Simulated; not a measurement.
# RuCoO2, a composed functional: a self-consistent calculation at fixed positions

Program: an electronic-structure code (development build), plane waves with its own PAW datasets. The cell is a known structure type with other elements put in, then strained and with its atoms displaced. It was generated, and needn't be a real material.

## Input

Lengths are in Å, energies in eV and positions fractional. Keys for the starting density, mixing and convergence are left out.

```yaml
crystal:
  lattice:
    - [1.430535, 2.497946, 0.01706]
    - [-1.430345, 2.497837, -0.004852]
    - [0.045839, -1.650496, 5.994115]
  atoms:
    - { symbol: Ru, position: [0.019237, 0.009517, 0.985131] }
    - { symbol: Co, position: [0.512974, 0.537295, 0.539606] }
    - { symbol: O, position: [0.096607, 0.141617, 0.325719] }
    - { symbol: O, position: [0.880646, 0.871574, 0.66761] }
kpoints:
  mp_grid: { grid: [7, 7, 3], shift: [0.5, 0.0, 0.0] }
magnetization:
  spin_polarized: false
scf:
  occupations: { method: fermi_dirac }
  lower_state_search: "off"
hamiltonian:
  pseudopotentials: { kind: paw }
  xc:
    exchange: { pbe: { weight: 1.0, kappa: 0.681, mu: 0.227 } }
    correlation: pbe
basis:
  ecutwfc: 420
```

## Result

- Free energy: -12140.1939 eV per cell, -3035.0485 eV per atom (its zero depends on the PAW datasets)
- Energy extrapolated to zero smearing: -12140.1309 eV per cell
- Valence electrons: 45
- k-points at the start of the run: 74
- Spin: not polarised

Electrons near each atom are the smooth valence density's integral over a sphere (radii in Å: Ru 1.40, Co 1.39, O 0.95). The spheres may overlap, only waves up to 11 Å⁻¹ are summed, and the values aren't ionic charges.

| Atom | Electrons |
|---|---|
| Ru 1 | 15.21 |
| Co 2 | 17.82 |
| O 3 | 5.59 |
| O 4 | 5.88 |

Long-wave Fourier components of the smooth valence density, as its integral over the cell times exp(-iG·r), in electrons:

| h k l | d, Å | Re | Im |
|---|---|---|---|
| 0 0 1 | 5.998 | -6.48 | 4.94 |
| 0 0 2 | 2.999 | 15.6 | -4.31 |
| 1 1 -1 | 2.473 | 2.73 | -1.30 |
| 1 0 0 | 2.464 | 2.37 | 0.43 |
| 0 1 0 | 2.455 | 1.78 | 1.96 |
| 1 1 0 | 2.410 | 18.2 | -4.73 |
| 0 1 -1 | 2.400 | 20.9 | -1.16 |
| 1 0 -1 | 2.383 | 19.4 | 0.29 |
| 1 0 1 | 2.188 | 10.2 | -4.09 |
| 1 1 -2 | 2.179 | 10.5 | -0.46 |
| 0 1 1 | 2.163 | 9.11 | -4.39 |
| 1 1 1 | 2.057 | -7.80 | 4.46 |
| 0 1 -2 | 2.054 | -9.68 | -3.54 |
| 1 0 -2 | 2.029 | -8.99 | -5.91 |

This state isn't known to be the ground state.
